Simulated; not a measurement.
# MoCu2Se4, PBE: a self-consistent calculation at fixed positions

Program: an electronic-structure code (development build), plane waves with its own PAW datasets. The cell is a known structure type with other elements put in, then strained and with its atoms displaced. It was generated, and needn't be a real material.

## Input

Lengths are in Å, energies in eV and positions fractional. Keys for the starting density, mixing and convergence are left out.

```yaml
crystal:
  lattice:
    - [0.023241, 5.703797, 0.077664]
    - [5.684376, 0.023241, -0.061069]
    - [2.910279, 2.791702, -5.2526]
  atoms:
    - { symbol: Mo, position: [0.013571, 0.003004, 0.991197] }
    - { symbol: Cu, position: [0.000923, 0.496451, 0.003651] }
    - { symbol: Cu, position: [0.501211, 0.990444, 0.997155] }
    - { symbol: Se, position: [0.357667, 0.342082, 0.764252] }
    - { symbol: Se, position: [0.646889, 0.131459, 0.228067] }
    - { symbol: Se, position: [0.893883, 0.889288, 0.783554] }
    - { symbol: Se, position: [0.128696, 0.655495, 0.221793] }
kpoints:
  mp_grid: { grid: [4, 4, 4], shift: [0.5, 0.5, 0.5] }
magnetization:
  spin_polarized: false
scf:
  occupations: { method: fermi_dirac }
  lower_state_search: "off"
hamiltonian:
  pseudopotentials: { kind: paw }
  xc: pbe
basis:
  ecutwfc: 420
```

## Result

- Free energy: -40082.8709 eV per cell, -5726.1244 eV per atom (its zero depends on the PAW datasets)
- Energy extrapolated to zero smearing: -40082.8654 eV per cell
- Valence electrons: 116
- k-points at the start of the run: 32
- Spin: not polarised

Electrons near each atom are the smooth valence density's integral over a sphere (radii in Å: Mo 1.40, Cu 1.40, Se 1.40). The spheres may overlap, only waves up to 11 Å⁻¹ are summed, and the values aren't ionic charges.

| Atom | Electrons |
|---|---|
| Mo 1 | 13.56 |
| Cu 2 | 18.85 |
| Cu 3 | 18.90 |
| Se 4 | 15.34 |
| Se 5 | 15.17 |
| Se 6 | 15.59 |
| Se 7 | 15.40 |

Long-wave Fourier components of the smooth valence density, as its integral over the cell times exp(-iG·r), in electrons:

| h k l | d, Å | Re | Im |
|---|---|---|---|
| 0 0 1 | 5.258 | 54.1 | 0.48 |
| 1 0 0 | 5.071 | 14.4 | -2.10 |
| 0 1 1 | 5.046 | 16.5 | 4.31 |
| 1 0 1 | 4.956 | 16.4 | 0.43 |
| 0 1 0 | 4.955 | 15.6 | -1.00 |
| 1 1 1 | 4.043 | -21.0 | -0.20 |
| 1 -1 0 | 4.008 | -22.3 | -1.62 |
| 1 -1 -1 | 3.242 | -22.6 | -44.9 |
| 1 1 0 | 3.211 | -18.5 | 42.2 |
| 1 1 2 | 3.199 | -24.1 | -43.6 |
| 1 -1 1 | 3.136 | -21.1 | 44.9 |
| 1 0 -1 | 3.024 | 6.54 | -0.74 |
| 0 1 2 | 3.013 | 4.17 | 6.83 |
| 0 1 -1 | 2.955 | 5.46 | -0.44 |

This state isn't known to be the ground state.
